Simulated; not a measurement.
# O2Cs2Cu2, PBE0: a self-consistent calculation at fixed positions

Program: an electronic-structure code (development build), plane waves with its own PAW datasets. The cell matches entry 1536681 of the Crystallography Open Database, at 0.999 times its volume per atom.

## Input

Lengths are in Å, energies in eV and positions fractional. Keys for the starting density, mixing and convergence are left out.

```yaml
crystal:
  lattice:
    - [-5.08379, 0.0, 0.0]
    - [0.0, 0.0, 5.896437]
    - [0.0, 5.116776, 2.948218]
  atoms:
    - { symbol: O, position: [0.75, 0.1337, 0.7342] }
    - { symbol: O, position: [0.25, 0.8679, 0.2658] }
    - { symbol: Cs, position: [0.75, 0.6725, 0.655] }
    - { symbol: Cs, position: [0.25, 0.3275, 0.345] }
    - { symbol: Cu, position: [0.0, 0.0062, 0.0], spin: 1.0 }
    - { symbol: Cu, position: [0.5, 0.0062, 0.0], spin: 1.0 }
kpoints:
  mp_grid: { grid: [2, 2, 2], shift: [0, 0, 0] }
magnetization:
  spin_polarized: true
scf:
  occupations: { method: methfessel_paxton, width: 0.0133 }
hamiltonian:
  pseudopotentials: { kind: paw }
  xc: pbe0
basis:
  ecutwfc: 420
```

## Result

The hybrid ran on the mesh above. Its free energy and density were then corrected to a 4×4×4 mesh, by adding the change that a PBE run showed between the two meshes.

- Free energy: -25733.3280 eV per cell, -4288.8880 eV per atom (its zero depends on the PAW datasets)
- Valence electrons: 68
- k-points at the start of the run: 6
- Spin: collinear, with every site's spin moment under 0.01 μB

Electrons near each atom are the smooth valence density's integral over a sphere (radii in Å: O 0.95, Cs 1.40, Cu 1.40). The spheres may overlap, only waves up to 11 Å⁻¹ are summed, and the values aren't ionic charges.

| Atom | Electrons |
|---|---|
| O 1 | 5.65 |
| O 2 | 5.65 |
| Cs 3 | 6.71 |
| Cs 4 | 6.71 |
| Cu 5 | 19.10 |
| Cu 6 | 19.10 |

Long-wave Fourier components of the smooth valence density, as the integral over the cell of the density times exp(-iG·r), in electrons:

| h k l | d, Å | Re | Im |
|---|---|---|---|
| 0 0 1 | 5.117 | 26.4 | 0.00 |
| 0 1 0 | 5.109 | 36.4 | -1.38 |
| 0 1 1 | 5.109 | 36.4 | -1.38 |
| 1 0 1 | 3.606 | -16.9 | 0.00 |
| 1 0 -1 | 3.606 | 16.9 | 0.00 |
| 1 1 0 | 3.604 | 0.23 | -0.03 |
| 1 1 1 | 3.604 | -0.23 | 0.03 |
| 1 -1 0 | 3.604 | -0.23 | -0.03 |
| 1 -1 -1 | 3.604 | 0.23 | 0.03 |
| 0 1 2 | 2.953 | 27.4 | -1.09 |
| 0 1 -1 | 2.953 | 27.4 | -1.09 |
| 0 2 1 | 2.948 | 43.4 | -2.34 |
| 0 0 2 | 2.558 | 17.6 | 0.00 |
| 0 2 0 | 2.554 | 23.7 | -2.08 |

This state isn't known to be the ground state.
